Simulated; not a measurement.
# Rb4Ag2S8Ta2, a composed functional: a self-consistent calculation at fixed positions

Program: an electronic-structure code (development build), plane waves with its own PAW datasets. The cell is a slab in vacuum. It was generated, and needn't be a real material.

## Input

Lengths are in Å, energies in eV and positions fractional. Keys for the starting density, mixing and convergence are left out.

```yaml
crystal:
  lattice:
    - [5.90744, 0.0, 0.0]
    - [-3.171124, 11.829608, 0.0]
    - [0.0, 0.0, 14.389119]
  atoms:
    - { symbol: Rb, position: [0.111257, 0.111171, 0.281288] }
    - { symbol: Rb, position: [0.71703, 0.376994, 0.279128] }
    - { symbol: Rb, position: [0.256877, 0.900964, 0.052961] }
    - { symbol: Rb, position: [0.599194, 0.602224, 0.035976] }
    - { symbol: Ag, position: [0.401803, 0.73637, 0.280362] }
    - { symbol: Ag, position: [0.938228, 0.255359, 0.046986] }
    - { symbol: S, position: [0.605432, 0.107402, 0.426469] }
    - { symbol: S, position: [0.564008, 0.1226, 0.135647] }
    - { symbol: S, position: [0.268076, 0.356652, 0.1369] }
    - { symbol: S, position: [0.162476, 0.344756, 0.428094] }
    - { symbol: S, position: [0.148862, 0.854, 0.36738] }
    - { symbol: S, position: [0.752923, 0.861852, 0.185714] }
    - { symbol: S, position: [0.077712, 0.624919, 0.191951] }
    - { symbol: S, position: [0.664487, 0.632169, 0.376234] }
    - { symbol: Ta, position: [0.897123, 0.743494, 0.282084] }
    - { symbol: Ta, position: [0.433994, 0.24724, 0.058658] }
kpoints:
  mp_grid: { grid: [3, 2, 1], shift: [0.5, 0.0, 0.0] }
magnetization:
  spin_polarized: false
scf:
  occupations: { method: fermi_dirac }
  lower_state_search: "off"
hamiltonian:
  pseudopotentials: { kind: paw }
  xc: { exchange: { b88: 0.53, pbe: 0.47 }, correlation: lyp }
basis:
  ecutwfc: 420
```

## Result

- Free energy: -55413.4524 eV per cell, -3463.3408 eV per atom (its zero depends on the PAW datasets)
- Energy extrapolated to zero smearing: -55413.2059 eV per cell
- Valence electrons: 148
- k-points at the start of the run: 4
- Spin: not polarised

Electrons near each atom are the smooth valence density's integral over a sphere (radii in Å: Rb 1.40, Ag 1.40, S 1.32, Ta 1.40). The spheres may overlap, only waves up to 11 Å⁻¹ are summed, and the values aren't ionic charges.

| Atom | Electrons |
|---|---|
| Rb 1 | 7.44 |
| Rb 2 | 7.44 |
| Rb 3 | 7.44 |
| Rb 4 | 7.42 |
| Ag 5 | 18.11 |
| Ag 6 | 18.05 |
| S 7 | 4.84 |
| S 8 | 5.47 |
| S 9 | 5.54 |
| S 10 | 4.86 |
| S 11 | 5.51 |
| S 12 | 5.40 |
| S 13 | 5.40 |
| S 14 | 5.47 |
| Ta 15 | 11.77 |
| Ta 16 | 11.40 |

Long-wave Fourier components of the smooth valence density, as the integral over the cell of the density times exp(-iG·r), in electrons:

| h k l | d, Å | Re | Im |
|---|---|---|---|
| 0 0 1 | 14.389 | 29.5 | -95.3 |
| 0 1 0 | 11.830 | -0.85 | -1.24 |
| 0 1 1 | 9.138 | 15.4 | -23.4 |
| 0 1 -1 | 9.138 | -16.5 | -24.6 |
| 0 0 2 | 7.195 | -8.06 | -8.18 |
| 0 1 2 | 6.147 | -21.8 | -42.1 |
| 0 1 -2 | 6.147 | 24.3 | -39.7 |
| 0 2 0 | 5.915 | -53.2 | -3.52 |
| 1 -1 0 | 5.755 | -0.36 | 1.73 |
| 1 0 0 | 5.706 | -2.65 | -2.94 |
| 0 2 1 | 5.471 | -18.6 | 36.8 |
| 0 2 -1 | 5.471 | -12.8 | -33.2 |
| 1 -1 1 | 5.344 | -1.51 | 1.98 |
| 1 -1 -1 | 5.344 | -0.28 | 1.97 |

This state isn't known to be the ground state.
